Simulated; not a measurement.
# Mo2InO8Rb, BLYP: a self-consistent calculation at fixed positions

Program: an electronic-structure code (development build), plane waves with its own PAW datasets. The cell is strained, with displaced atoms. It was generated, and needn't be a real material.

## Input

Lengths are in Å, energies in eV and positions fractional. Keys for the starting density, mixing and convergence are left out.

```yaml
crystal:
  lattice:
    - [5.806405, 0.01051, 0.089758]
    - [-2.8941, 4.905213, 0.106784]
    - [0.117625, 0.229496, 7.569629]
  atoms:
    - { symbol: Mo, position: [0.342307, 0.656795, 0.237328] }
    - { symbol: Mo, position: [0.654215, 0.318757, 0.758489] }
    - { symbol: In, position: [0.980587, 0.987753, 0.995039] }
    - { symbol: O, position: [0.340646, 0.679702, 0.508458] }
    - { symbol: O, position: [0.660288, 0.329646, 0.513927] }
    - { symbol: Rb, position: [0.008384, 0.00113, 0.497574] }
    - { symbol: O, position: [0.162208, 0.307732, 0.174831] }
    - { symbol: O, position: [0.693732, 0.836336, 0.182704] }
    - { symbol: O, position: [0.14718, 0.846924, 0.172372] }
    - { symbol: O, position: [0.30043, 0.160228, 0.818213] }
    - { symbol: O, position: [0.841824, 0.706785, 0.831211] }
    - { symbol: O, position: [0.840007, 0.136475, 0.821493] }
kpoints:
  mp_grid: { grid: [4, 4, 3], shift: [0.0, 0.5, 0.5] }
magnetization:
  spin_polarized: false
scf:
  occupations: { method: fermi_dirac }
  lower_state_search: "off"
hamiltonian:
  pseudopotentials: { kind: paw }
  xc: blyp
basis:
  ecutwfc: 420
```

## Result

- Free energy: -23387.2749 eV per cell, -1948.9396 eV per atom (its zero depends on the PAW datasets)
- Energy extrapolated to zero smearing: -23387.2749 eV per cell
- Valence electrons: 98
- k-points at the start of the run: 24
- Spin: not polarised

Electrons near each atom are the smooth valence density's integral over a sphere (radii in Å: Mo 1.40, In 1.40, O 0.95, Rb 1.40). The spheres may overlap, only waves up to 11 Å⁻¹ are summed, and the values aren't ionic charges.

| Atom | Electrons |
|---|---|
| Mo 1 | 13.28 |
| Mo 2 | 13.27 |
| In 3 | 12.36 |
| O 4 | 5.43 |
| O 5 | 5.55 |
| Rb 6 | 7.49 |
| O 7 | 5.72 |
| O 8 | 5.80 |
| O 9 | 5.64 |
| O 10 | 5.75 |
| O 11 | 5.69 |
| O 12 | 5.73 |

Long-wave Fourier components of the smooth valence density, as its integral over the cell times exp(-iG·r), in electrons:

| h k l | d, Å | Re | Im |
|---|---|---|---|
| 0 0 1 | 7.556 | 9.22 | 1.09 |
| 1 0 0 | 5.000 | 7.40 | 0.85 |
| 1 -1 0 | 4.990 | 12.0 | 0.94 |
| 0 1 0 | 4.904 | 10.3 | 0.78 |
| 1 0 1 | 4.285 | -10.6 | 0.88 |
| 0 1 1 | 4.233 | 35.0 | 3.40 |
| 1 -1 -1 | 4.173 | -10.1 | 1.75 |
| 1 -1 1 | 4.155 | 35.4 | -0.14 |
| 1 0 -1 | 4.063 | 34.6 | 1.66 |
| 0 1 -1 | 4.003 | -12.0 | -0.72 |
| 0 0 2 | 3.778 | -12.1 | -1.14 |
| 1 0 2 | 3.102 | 4.37 | 2.06 |
| 0 1 2 | 3.085 | 16.2 | 3.57 |
| 1 -1 -2 | 3.019 | 3.09 | -2.79 |

This state isn't known to be the ground state.
